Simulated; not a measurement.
# Ba8Zn3As8, PBE: a self-consistent calculation at fixed positions

Program: an electronic-structure code (development build), plane waves with its own PAW datasets. The cell is a crystal's, with a point defect. It was generated, and needn't be a real material.

## Input

Lengths are in Å, energies in eV and positions fractional. Keys for the starting density, mixing and convergence are left out.

```yaml
crystal:
  lattice:
    - [8.945043, -0.013912, -0.05333]
    - [2.249442, -8.549671, -0.14817]
    - [4.51928, -0.131726, -7.968495]
  atoms:
    - { symbol: Ba, position: [0.443952, 0.404669, 0.411292] }
    - { symbol: Ba, position: [0.924949, 0.404528, 0.401865] }
    - { symbol: Ba, position: [0.413482, 0.574564, 0.883413] }
    - { symbol: Ba, position: [0.897897, 0.59853, 0.912915] }
    - { symbol: Ba, position: [0.383643, 0.075627, 0.699229] }
    - { symbol: Ba, position: [0.85252, 0.093231, 0.724192] }
    - { symbol: Ba, position: [0.145381, 0.919818, 0.230661] }
    - { symbol: Ba, position: [0.660587, 0.956983, 0.229846] }
    - { symbol: Zn, position: [0.272064, 0.811238, 0.567298] }
    - { symbol: Zn, position: [0.403596, 0.180194, 0.080256] }
    - { symbol: Zn, position: [0.886208, 0.198098, 0.085325] }
    - { symbol: As, position: [0.039797, 0.865684, 0.935082] }
    - { symbol: As, position: [0.560633, 0.880665, 0.922048] }
    - { symbol: As, position: [0.251107, 0.138972, 0.419897] }
    - { symbol: As, position: [0.753634, 0.133373, 0.4249] }
    - { symbol: As, position: [0.177789, 0.350712, 0.004443] }
    - { symbol: As, position: [0.665528, 0.356952, 0.982446] }
    - { symbol: As, position: [0.087936, 0.679056, 0.518149] }
    - { symbol: As, position: [0.584839, 0.653003, 0.475713] }
kpoints:
  mp_grid: { grid: [3, 2, 3], shift: [0.5, 0.5, 0.5] }
magnetization:
  spin_polarized: false
scf:
  occupations: { method: gaussian, width: 0.1227 }
  lower_state_search: "off"
hamiltonian:
  pseudopotentials: { kind: paw }
  xc: pbe
basis:
  ecutwfc: 420
```

## Result

- Free energy: -96417.4677 eV per cell, -5074.6036 eV per atom (its zero depends on the PAW datasets)
- Energy extrapolated to zero smearing: -96417.4176 eV per cell
- Valence electrons: 236
- k-points at the start of the run: 9
- Spin: not polarised

Electrons near each atom are the smooth valence density's integral over a sphere (radii in Å: Ba 1.40, Zn 1.40, As 1.40). The spheres may overlap, only waves up to 11 Å⁻¹ are summed, and the values aren't ionic charges.

| Atom | Electrons |
|---|---|
| Ba 1 | 7.42 |
| Ba 2 | 7.40 |
| Ba 3 | 7.42 |
| Ba 4 | 7.41 |
| Ba 5 | 7.40 |
| Ba 6 | 7.43 |
| Ba 7 | 7.41 |
| Ba 8 | 7.46 |
| Zn 9 | 11.14 |
| Zn 10 | 11.12 |
| Zn 11 | 11.06 |
| As 12 | 14.00 |
| As 13 | 13.95 |
| As 14 | 14.04 |
| As 15 | 14.15 |
| As 16 | 14.07 |
| As 17 | 14.08 |
| As 18 | 14.01 |
| As 19 | 14.04 |

Long-wave Fourier components of the smooth valence density, as its integral over the cell times exp(-iG·r), in electrons:

| h k l | d, Å | Re | Im |
|---|---|---|---|
| 0 1 0 | 8.543 | 21.6 | -12.7 |
| 0 0 1 | 7.939 | 7.47 | -6.68 |
| 1 0 1 | 7.605 | 6.82 | 10.8 |
| 1 0 0 | 7.583 | -3.99 | -5.98 |
| 1 1 1 | 6.509 | -14.2 | 12.8 |
| 1 1 0 | 6.372 | 12.3 | 0.57 |
| 0 1 1 | 5.909 | -26.8 | -24.8 |
| 0 1 -1 | 5.726 | 27.5 | -15.8 |
| 1 -1 0 | 5.160 | -10.6 | -5.87 |
| 1 -1 1 | 5.104 | 11.2 | -4.43 |
| 1 0 2 | 4.521 | -15.2 | -12.8 |
| 1 0 -1 | 4.507 | -1.59 | 12.5 |
| 2 1 1 | 4.330 | 18.4 | 3.70 |
| 2 0 1 | 4.324 | 16.7 | 13.5 |

This state isn't known to be the ground state.
